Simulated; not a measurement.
# Be4Te4, PBE: a self-consistent calculation at fixed positions

Program: an electronic-structure code (development build), plane waves with its own PAW datasets. The cell is strained, with displaced atoms. It was generated, and needn't be a real material.

## Input

Lengths are in Å, energies in eV and positions fractional. Keys for the starting density, mixing and convergence are left out.

```yaml
crystal:
  lattice:
    - [-2.807069, 5.574454, 2.743092]
    - [2.817095, -2.887242, 5.69624]
    - [2.800996, 2.801581, -0.034781]
  atoms:
    - { symbol: Be, position: [0.013554, 0.019163, 0.960098] }
    - { symbol: Be, position: [0.998231, 0.49547, 0.490538] }
    - { symbol: Be, position: [0.493808, 0.752192, 0.763701] }
    - { symbol: Be, position: [0.511583, 0.264862, 0.253808] }
    - { symbol: Te, position: [0.118442, 0.201317, 0.408588] }
    - { symbol: Te, position: [0.11727, 0.689485, 0.93892] }
    - { symbol: Te, position: [0.623948, 0.92195, 0.181898] }
    - { symbol: Te, position: [0.627022, 0.448245, 0.670066] }
kpoints:
  mp_grid: { grid: [3, 3, 5], shift: [0.5, 0.5, 0.0] }
magnetization:
  spin_polarized: false
scf:
  occupations: { method: fermi_dirac }
  lower_state_search: "off"
hamiltonian:
  pseudopotentials: { kind: paw }
  xc: pbe
basis:
  ecutwfc: 420
```

## Result

- Free energy: -28293.3827 eV per cell, -3536.6728 eV per atom (its zero depends on the PAW datasets)
- Energy extrapolated to zero smearing: -28293.3827 eV per cell
- Valence electrons: 72
- k-points at the start of the run: 23
- Spin: not polarised

Electrons near each atom are the smooth valence density's integral over a sphere (radii in Å: Be 1.31, Te 1.40). The spheres may overlap, only waves up to 11 Å⁻¹ are summed, and the values aren't ionic charges.

| Atom | Electrons |
|---|---|
| Be 1 | 1.89 |
| Be 2 | 2.04 |
| Be 3 | 2.03 |
| Be 4 | 1.83 |
| Te 5 | 14.32 |
| Te 6 | 14.28 |
| Te 7 | 14.27 |
| Te 8 | 14.33 |

Long-wave Fourier components of the smooth valence density, as its integral over the cell times exp(-iG·r), in electrons:

| h k l | d, Å | Re | Im |
|---|---|---|---|
| 0 1 0 | 6.866 | -2.06 | 1.61 |
| 1 0 0 | 6.432 | 0.91 | 0.91 |
| 1 -1 0 | 5.180 | 1.28 | 1.55 |
| 1 1 0 | 4.323 | -1.57 | -1.94 |
| 0 0 1 | 3.796 | 0.24 | -2.08 |
| 1 0 1 | 3.775 | 0.05 | -2.12 |
| 0 2 0 | 3.433 | -2.00 | 1.84 |
| 1 -1 1 | 3.407 | 2.06 | -1.32 |
| 0 1 1 | 3.377 | 0.74 | 1.08 |
| 1 -2 0 | 3.283 | 0.54 | 40.3 |
| 0 1 -1 | 3.271 | 6.60 | 39.7 |
| 1 1 1 | 3.217 | -0.66 | 39.7 |
| 2 0 0 | 3.216 | 4.32 | -39.9 |
| 2 -1 0 | 3.136 | -0.90 | 1.03 |

This state isn't known to be the ground state.
